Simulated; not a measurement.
# Hg4O12, PBE: a self-consistent calculation at fixed positions

Program: an electronic-structure code (development build), plane waves with its own PAW datasets. The cell is a known structure type with other elements put in, then strained and with its atoms displaced. It was generated, and needn't be a real material.

## Input

Lengths are in Å, energies in eV and positions fractional. Keys for the starting density, mixing and convergence are left out.

```yaml
crystal:
  lattice:
    - [4.879295, 0.165525, -0.001709]
    - [0.354517, 10.797112, 0.015493]
    - [-0.001105, 0.004677, 3.175166]
  atoms:
    - { symbol: Hg, position: [0.046155, 0.854988, 0.747477] }
    - { symbol: Hg, position: [0.952506, 0.143313, 0.249537] }
    - { symbol: Hg, position: [0.541383, 0.646665, 0.242083] }
    - { symbol: Hg, position: [0.457566, 0.353889, 0.749883] }
    - { symbol: O, position: [0.70988, 0.19787, 0.747213] }
    - { symbol: O, position: [0.283381, 0.80125, 0.240997] }
    - { symbol: O, position: [0.220799, 0.29752, 0.25015] }
    - { symbol: O, position: [0.790887, 0.698066, 0.72533] }
    - { symbol: O, position: [0.198073, 0.050879, 0.752797] }
    - { symbol: O, position: [0.803032, 0.948186, 0.24358] }
    - { symbol: O, position: [0.703113, 0.448303, 0.240977] }
    - { symbol: O, position: [0.302974, 0.553961, 0.748616] }
    - { symbol: O, position: [0.410079, 0.087874, 0.743754] }
    - { symbol: O, position: [0.590981, 0.910896, 0.242383] }
    - { symbol: O, position: [0.914061, 0.413524, 0.236192] }
    - { symbol: O, position: [0.091957, 0.585539, 0.746092] }
kpoints:
  mp_grid: { grid: [4, 2, 6], shift: [0.5, 0.5, 0.5] }
magnetization:
  spin_polarized: false
scf:
  occupations: { method: fermi_dirac, width: 0.1173 }
  lower_state_search: "off"
hamiltonian:
  pseudopotentials: { kind: paw }
  xc: pbe
basis:
  ecutwfc: 420
```

## Result

- Free energy: -62015.3224 eV per cell, -3875.9577 eV per atom (its zero depends on the PAW datasets)
- Energy extrapolated to zero smearing: -62015.1311 eV per cell
- Valence electrons: 152
- k-points at the start of the run: 24
- Spin: not polarised

Electrons near each atom are the smooth valence density's integral over a sphere (radii in Å: Hg 1.40, O 0.95). The spheres may overlap, only waves up to 11 Å⁻¹ are summed, and the values aren't ionic charges.

| Atom | Electrons |
|---|---|
| Hg 1 | 19.04 |
| Hg 2 | 19.00 |
| Hg 3 | 19.03 |
| Hg 4 | 19.04 |
| O 5 | 5.73 |
| O 6 | 5.75 |
| O 7 | 5.65 |
| O 8 | 5.65 |
| O 9 | 6.39 |
| O 10 | 6.39 |
| O 11 | 6.62 |
| O 12 | 6.67 |
| O 13 | 6.31 |
| O 14 | 6.30 |
| O 15 | 6.56 |
| O 16 | 6.61 |

Long-wave Fourier components of the smooth valence density, as its integral over the cell times exp(-iG·r), in electrons:

| h k l | d, Å | Re | Im |
|---|---|---|---|
| 0 1 0 | 10.779 | 0.53 | 0.24 |
| 0 2 0 | 5.389 | -8.07 | -0.34 |
| 1 0 0 | 4.871 | -0.27 | -0.19 |
| 1 1 0 | 4.554 | 27.8 | 0.62 |
| 1 -1 0 | 4.332 | 26.1 | -0.32 |
| 1 2 0 | 3.740 | 8.34 | 0.42 |
| 0 3 0 | 3.593 | 0.01 | -0.14 |
| 1 -2 0 | 3.500 | -5.59 | 0.20 |
| 0 0 1 | 3.175 | 0.71 | -0.03 |
| 0 1 1 | 3.048 | -0.07 | -0.34 |
| 0 1 -1 | 3.043 | -0.64 | 0.09 |
| 1 3 0 | 2.988 | -35.5 | -0.83 |
| 1 -3 0 | 2.804 | -35.2 | 0.39 |
| 0 2 1 | 2.739 | -10.1 | 0.84 |

This state isn't known to be the ground state.
